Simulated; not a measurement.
# Al2S8P2, r2SCAN: a self-consistent calculation at fixed positions

Program: an electronic-structure code (development build), plane waves with its own PAW datasets. The cell is strained, with displaced atoms. It was generated, and needn't be a real material.

## Input

Lengths are in Å, energies in eV and positions fractional. Keys for the starting density, mixing and convergence are left out.

```yaml
crystal:
  lattice:
    - [5.426213, 0.101498, -0.017903]
    - [0.102584, 5.669084, -0.140969]
    - [-0.028881, -0.225004, 8.790018]
  atoms:
    - { symbol: Al, position: [0.50019, 0.995083, 0.496527] }
    - { symbol: S, position: [0.208557, 0.270886, 0.121472] }
    - { symbol: S, position: [0.799031, 0.748852, 0.124939] }
    - { symbol: S, position: [0.191293, 0.732845, 0.874272] }
    - { symbol: S, position: [0.802414, 0.26027, 0.876407] }
    - { symbol: Al, position: [0.995491, 0.992972, 0.004168] }
    - { symbol: S, position: [0.723269, 0.807408, 0.626379] }
    - { symbol: S, position: [0.255997, 0.208017, 0.625477] }
    - { symbol: S, position: [0.744376, 0.202202, 0.376669] }
    - { symbol: S, position: [0.264101, 0.793994, 0.370183] }
    - { symbol: P, position: [0.993706, 0.491963, 0.994467] }
    - { symbol: P, position: [0.992935, 0.006524, 0.498539] }
kpoints:
  mp_grid: { grid: [4, 3, 2], shift: [0.5, 0.0, 0.0] }
magnetization:
  spin_polarized: false
scf:
  occupations: { method: gaussian, width: 0.0473 }
  lower_state_search: "off"
hamiltonian:
  pseudopotentials: { kind: paw }
  xc: r2scan
basis:
  ecutwfc: 500
```

## Result

- Free energy: -9851.1310 eV per cell, -820.9276 eV per atom (its zero depends on the PAW datasets)
- Energy extrapolated to zero smearing: -9851.1310 eV per cell
- Valence electrons: 64
- k-points at the start of the run: 12
- Spin: not polarised

Electrons near each atom are the smooth valence density's integral over a sphere (radii in Å: Al 1.40, S 1.32, P 1.39). The spheres may overlap, only waves up to 11 Å⁻¹ are summed, and the values aren't ionic charges.

| Atom | Electrons |
|---|---|
| Al 1 | 3.74 |
| S 2 | 5.55 |
| S 3 | 5.58 |
| S 4 | 5.57 |
| S 5 | 5.67 |
| Al 6 | 3.10 |
| S 7 | 5.51 |
| S 8 | 5.53 |
| S 9 | 5.57 |
| S 10 | 5.53 |
| P 11 | 5.66 |
| P 12 | 5.15 |

Long-wave Fourier components of the smooth valence density, as the integral over the cell of the density times exp(-iG·r), in electrons:

| h k l | d, Å | Re | Im |
|---|---|---|---|
| 0 0 1 | 8.782 | 0.22 | 0.05 |
| 0 1 0 | 5.661 | 7.71 | -0.22 |
| 1 0 0 | 5.423 | 11.2 | 0.23 |
| 0 1 -1 | 4.871 | -11.3 | 0.29 |
| 0 1 1 | 4.653 | -10.3 | -0.06 |
| 1 0 -1 | 4.625 | 7.67 | -0.27 |
| 1 0 1 | 4.604 | 7.47 | 0.11 |
| 0 0 2 | 4.391 | 8.67 | 0.21 |
| 1 1 0 | 3.990 | -0.93 | 0.47 |
| 1 -1 0 | 3.847 | -0.77 | 1.56 |
| 1 1 -1 | 3.687 | -2.98 | 1.00 |
| 1 1 1 | 3.580 | -2.52 | 0.14 |
| 1 -1 1 | 3.563 | -2.50 | -0.80 |
| 0 1 -2 | 3.557 | 1.69 | -0.28 |

This state isn't known to be the ground state.
